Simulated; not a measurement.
# Ga8N7, r2SCAN: a self-consistent calculation at fixed positions

Program: an electronic-structure code (development build), plane waves with its own PAW datasets. The cell is a crystal's, with a point defect. It was generated, and needn't be a real material.

## Input

Lengths are in Å, energies in eV and positions fractional. Keys for the starting density, mixing and convergence are left out.

```yaml
crystal:
  lattice:
    - [0.0, 4.50864463, 4.50864463]
    - [4.50864463, 0.0, 4.50864463]
    - [4.50864463, 4.50864463, 0.0]
  atoms:
    - { symbol: Ga, position: [0.0, 0.0, 0.0] }
    - { symbol: Ga, position: [0.0, 0.0, 0.5] }
    - { symbol: Ga, position: [0.0, 0.5, 0.0] }
    - { symbol: Ga, position: [0.0, 0.5, 0.5], spin: 0.25 }
    - { symbol: Ga, position: [0.5, 0.0, 0.0] }
    - { symbol: Ga, position: [0.5, 0.0, 0.5], spin: 0.25 }
    - { symbol: Ga, position: [0.5, 0.5, 0.0], spin: 0.25 }
    - { symbol: Ga, position: [0.5, 0.5, 0.5], spin: 0.25 }
    - { symbol: "N", position: [0.125, 0.125, 0.125] }
    - { symbol: "N", position: [0.125, 0.125, 0.625] }
    - { symbol: "N", position: [0.125, 0.625, 0.125] }
    - { symbol: "N", position: [0.125, 0.625, 0.625] }
    - { symbol: "N", position: [0.625, 0.125, 0.125] }
    - { symbol: "N", position: [0.625, 0.125, 0.625] }
    - { symbol: "N", position: [0.625, 0.625, 0.125] }
kpoints:
  mp_grid: { grid: [4, 4, 4], shift: [0.0, 0.0, 0.0] }
magnetization:
  spin_polarized: true
scf:
  occupations: { method: fermi_dirac, width: 0.0146 }
hamiltonian:
  pseudopotentials: { kind: paw }
  xc: r2scan
basis:
  ecutwfc: 500
total_charge: 2
```

## Result

- Free energy: -33042.0970 eV per cell, -2202.8065 eV per atom (its zero depends on the PAW datasets)
- Energy extrapolated to zero smearing: -33042.0946 eV per cell
- Valence electrons: 137
- k-points at the start of the run: 8
- Spin: collinear
- Total spin moment of the cell: about 0.6 μB

Electrons near each atom are the smooth valence density's integral over a sphere (radii in Å: Ga 1.40, N 1.02). The spheres may overlap, only waves up to 11 Å⁻¹ are summed, and the values aren't ionic charges. The spin moments are the program's own, from other spheres that don't overlap.

| Atom | Electrons | Spin moment, μB |
|---|---|---|
| Ga 1 | 12.85 | 0.00 |
| Ga 2 | 12.85 | 0.00 |
| Ga 3 | 12.85 | 0.00 |
| Ga 4 | 12.49 | 0.01 |
| Ga 5 | 12.85 | 0.00 |
| Ga 6 | 12.49 | 0.01 |
| Ga 7 | 12.49 | 0.01 |
| Ga 8 | 12.49 | 0.01 |
| N 9 | 4.95 | 0.09 |
| N 10 | 4.94 | 0.04 |
| N 11 | 4.94 | 0.04 |
| N 12 | 4.94 | 0.04 |
| N 13 | 4.94 | 0.04 |
| N 14 | 4.94 | 0.04 |
| N 15 | 4.94 | 0.04 |

Long-wave Fourier components of the smooth valence density, as its integral over the cell times exp(-iG·r), in electrons:

| h k l | d, Å | Re | Im |
|---|---|---|---|
| 0 0 1 | 5.206 | 3.29 | -3.25 |
| 0 1 0 | 5.206 | 3.29 | -3.25 |
| 1 0 0 | 5.206 | 3.29 | -3.25 |
| 1 1 1 | 5.206 | -3.29 | -3.25 |
| 0 1 1 | 4.509 | 0.00 | 4.35 |
| 1 0 1 | 4.509 | 0.00 | 4.35 |
| 1 1 0 | 4.509 | 0.00 | 4.35 |
| 0 1 -1 | 3.188 | -3.65 | 0.00 |
| 1 0 -1 | 3.188 | -3.65 | 0.00 |
| 1 1 2 | 3.188 | 3.65 | 0.00 |
| 1 -1 0 | 3.188 | -3.65 | 0.00 |
| 1 2 1 | 3.188 | 3.65 | 0.00 |
| 2 1 1 | 3.188 | 3.65 | 0.00 |
| 0 1 2 | 2.719 | -2.21 | -2.22 |

This state isn't known to be the ground state.
